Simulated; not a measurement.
# C8Sc6Ir2, r2SCAN +U: a self-consistent calculation at fixed positions

Program: an electronic-structure code (development build), plane waves with its own PAW datasets. The cell matches entry 1536114 of the Crystallography Open Database, at 1.040 times its volume per atom.

## Input

Lengths are in Å, energies in eV and positions fractional. Keys for the starting density, mixing and convergence are left out.

```yaml
crystal:
  lattice:
    - [2.83632888, 6.20035392, 0.0]
    - [2.83632888, -6.20035392, 0.0]
    - [1.50157873, 0.0, -5.47009902]
  atoms:
    - { symbol: C, position: [0.2901, 0.5483, 0.9187] }
    - { symbol: C, position: [0.4517, 0.7099, 0.0813] }
    - { symbol: C, position: [0.7099, 0.4517, 0.0813] }
    - { symbol: C, position: [0.5483, 0.2901, 0.9187] }
    - { symbol: C, position: [0.0466, 0.7904, 0.4184] }
    - { symbol: C, position: [0.2096, 0.9534, 0.5816] }
    - { symbol: C, position: [0.9534, 0.2096, 0.5816] }
    - { symbol: C, position: [0.7904, 0.0466, 0.4184] }
    - { symbol: Sc, position: [0.18953, 0.81047, 0.0] }
    - { symbol: Sc, position: [0.81047, 0.18953, 0.0] }
    - { symbol: Sc, position: [0.30846, 0.69154, 0.5] }
    - { symbol: Sc, position: [0.69154, 0.30846, 0.5] }
    - { symbol: Sc, position: [0.761, 0.761, 0.7621] }
    - { symbol: Sc, position: [0.239, 0.239, 0.2379] }
    - { symbol: Ir, position: [0.27099, 0.27099, 0.72876] }
    - { symbol: Ir, position: [0.72901, 0.72901, 0.27124] }
kpoints:
  mp_grid: { grid: [4, 4, 4], shift: [0.5, 0.5, 0.5] }
magnetization:
  spin_polarized: false
scf:
  occupations: { method: gaussian, width: 0.0833 }
hamiltonian:
  pseudopotentials: { kind: paw }
  xc: r2scan
  hubbard:
    projectors: all-electron-ortho-atomic
    sites: [{ species: Ir, l: d, u_eff: 2.87 }]
basis:
  ecutwfc: 500
```

## Result

- Free energy: -38759.7969 eV per cell, -2422.4873 eV per atom (its zero depends on the PAW datasets)
- Energy extrapolated to zero smearing: -38759.7908 eV per cell
- Valence electrons: 132
- k-points at the start of the run: 20
- Spin: not polarised

Electrons near each atom are the smooth valence density's integral over a sphere (radii in Å: C 1.06, Sc 1.40, Ir 1.40). The spheres may overlap, only waves up to 11 Å⁻¹ are summed, and the values aren't ionic charges.

| Atom | Electrons |
|---|---|
| C 1 | 4.09 |
| C 2 | 4.09 |
| C 3 | 4.09 |
| C 4 | 4.09 |
| C 5 | 4.08 |
| C 6 | 4.08 |
| C 7 | 4.08 |
| C 8 | 4.08 |
| Sc 9 | 9.73 |
| Sc 10 | 9.73 |
| Sc 11 | 9.76 |
| Sc 12 | 9.76 |
| Sc 13 | 9.81 |
| Sc 14 | 9.81 |
| Ir 15 | 16.33 |
| Ir 16 | 16.33 |

Eigenvalues of the Hubbard occupation matrices (for one spin):

- Ir 15 5d: 0.55 0.80 0.84 0.85 0.90
- Ir 16 5d: 0.55 0.80 0.84 0.85 0.90

Long-wave Fourier components of the smooth valence density, as its integral over the cell times exp(-iG·r), in electrons:

| h k l | d, Å | Re | Im |
|---|---|---|---|
| 1 -1 0 | 6.200 | 19.8 | 0.00 |
| 0 0 1 | 5.470 | -2.44 | 0.00 |
| 0 1 0 | 5.005 | -2.21 | 0.00 |
| 1 0 0 | 5.005 | -2.21 | 0.00 |
| 0 1 1 | 4.239 | 13.0 | 0.00 |
| 1 0 1 | 4.239 | 13.0 | 0.00 |
| 1 -1 1 | 4.102 | -2.03 | 0.00 |
| 1 -1 -1 | 4.102 | -2.03 | 0.00 |
| 0 1 -1 | 3.314 | -11.7 | 0.00 |
| 1 0 -1 | 3.314 | -11.7 | 0.00 |
| 1 -2 0 | 3.298 | -2.01 | 0.00 |
| 2 -1 0 | 3.298 | -2.01 | 0.00 |
| 2 -2 0 | 3.100 | 16.4 | 0.00 |
| 1 -2 -1 | 3.047 | -7.87 | 0.00 |

This state isn't known to be the ground state.
